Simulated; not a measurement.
# Se4Ni6Bi4Tl, a composed functional: a self-consistent calculation at fixed positions

Program: an electronic-structure code (development build), plane waves with its own PAW datasets. The cell is a crystal's, with a point defect. It was generated, and needn't be a real material.

## Input

Lengths are in Å, energies in eV and positions fractional. Keys for the starting density, mixing and convergence are left out.

```yaml
crystal:
  lattice:
    - [5.751368, 4.358524, 0.11629]
    - [5.763545, -4.375216, 0.044127]
    - [-0.142932, -4.418781, -6.232431]
  atoms:
    - { symbol: Se, position: [0.497838, 0.72632, 0.194881] }
    - { symbol: Se, position: [0.052299, 0.695502, 0.785372] }
    - { symbol: Se, position: [0.515804, 0.257578, 0.8178] }
    - { symbol: Se, position: [0.951173, 0.284404, 0.211889] }
    - { symbol: Ni, position: [0.029364, 0.959645, 0.523632] }
    - { symbol: Ni, position: [0.518547, 0.512065, 0.485164] }
    - { symbol: Bi, position: [0.490309, 0.216559, 0.290804] }
    - { symbol: Bi, position: [0.471875, 0.778194, 0.662382] }
    - { symbol: Ni, position: [0.20763, 0.01743, 0.223479] }
    - { symbol: Ni, position: [0.796666, 0.957435, 0.792927] }
    - { symbol: Bi, position: [0.97709, 0.264942, 0.740755] }
    - { symbol: Bi, position: [0.008229, 0.732285, 0.257358] }
    - { symbol: Ni, position: [0.791454, 0.716126, 0.49489] }
    - { symbol: Ni, position: [0.210242, 0.314693, 0.484445] }
    - { symbol: Tl, position: [0.543988, 0.93528, 0.927145] }
kpoints:
  mp_grid: { grid: [3, 3, 3], shift: [0.0, 0.0, 0.5] }
magnetization:
  spin_polarized: false
scf:
  occupations: { method: fermi_dirac }
  lower_state_search: "off"
hamiltonian:
  pseudopotentials: { kind: paw }
  xc: { exchange: slater, correlation: lyp }
total_charge: -1
basis:
  ecutwfc: 420
```

## Result

- Free energy: -114746.0338 eV per cell, -7649.7356 eV per atom (its zero depends on the PAW datasets)
- Energy extrapolated to zero smearing: -114745.8919 eV per cell
- Valence electrons: 246
- k-points at the start of the run: 14
- Spin: not polarised

Electrons near each atom are the smooth valence density's integral over a sphere (radii in Å: Se 1.40, Ni 1.38, Bi 1.40, Tl 1.40). The spheres may overlap, only waves up to 11 Å⁻¹ are summed, and the values aren't ionic charges.

| Atom | Electrons |
|---|---|
| Se 1 | 15.43 |
| Se 2 | 15.30 |
| Se 3 | 15.48 |
| Se 4 | 15.11 |
| Ni 5 | 17.74 |
| Ni 6 | 17.76 |
| Bi 7 | 12.74 |
| Bi 8 | 13.00 |
| Ni 9 | 17.68 |
| Ni 10 | 17.72 |
| Bi 11 | 12.81 |
| Bi 12 | 12.92 |
| Ni 13 | 17.75 |
| Ni 14 | 17.67 |
| Tl 15 | 12.17 |

Long-wave Fourier components of the smooth valence density, as its integral over the cell times exp(-iG·r), in electrons:

| h k l | d, Å | Re | Im |
|---|---|---|---|
| 0 0 1 | 6.193 | -43.2 | 1.36 |
| 1 0 -1 | 6.154 | 15.4 | 6.08 |
| 0 1 0 | 6.098 | 23.6 | 12.7 |
| 0 1 1 | 6.048 | 14.8 | 1.12 |
| 1 0 0 | 5.966 | 5.83 | 0.79 |
| 1 1 0 | 5.754 | -5.59 | -0.19 |
| 1 -1 -1 | 4.366 | -36.7 | 16.0 |
| 1 1 -1 | 4.298 | 33.8 | 3.94 |
| 1 1 1 | 4.138 | -43.4 | 2.23 |
| 1 0 -2 | 3.607 | -3.23 | 11.6 |
| 1 -1 -2 | 3.597 | 31.8 | 3.54 |
| 0 1 -1 | 3.567 | 25.2 | -11.7 |
| 1 -1 0 | 3.541 | 38.7 | -0.43 |
| 0 1 2 | 3.537 | -9.36 | 8.31 |

This state isn't known to be the ground state.
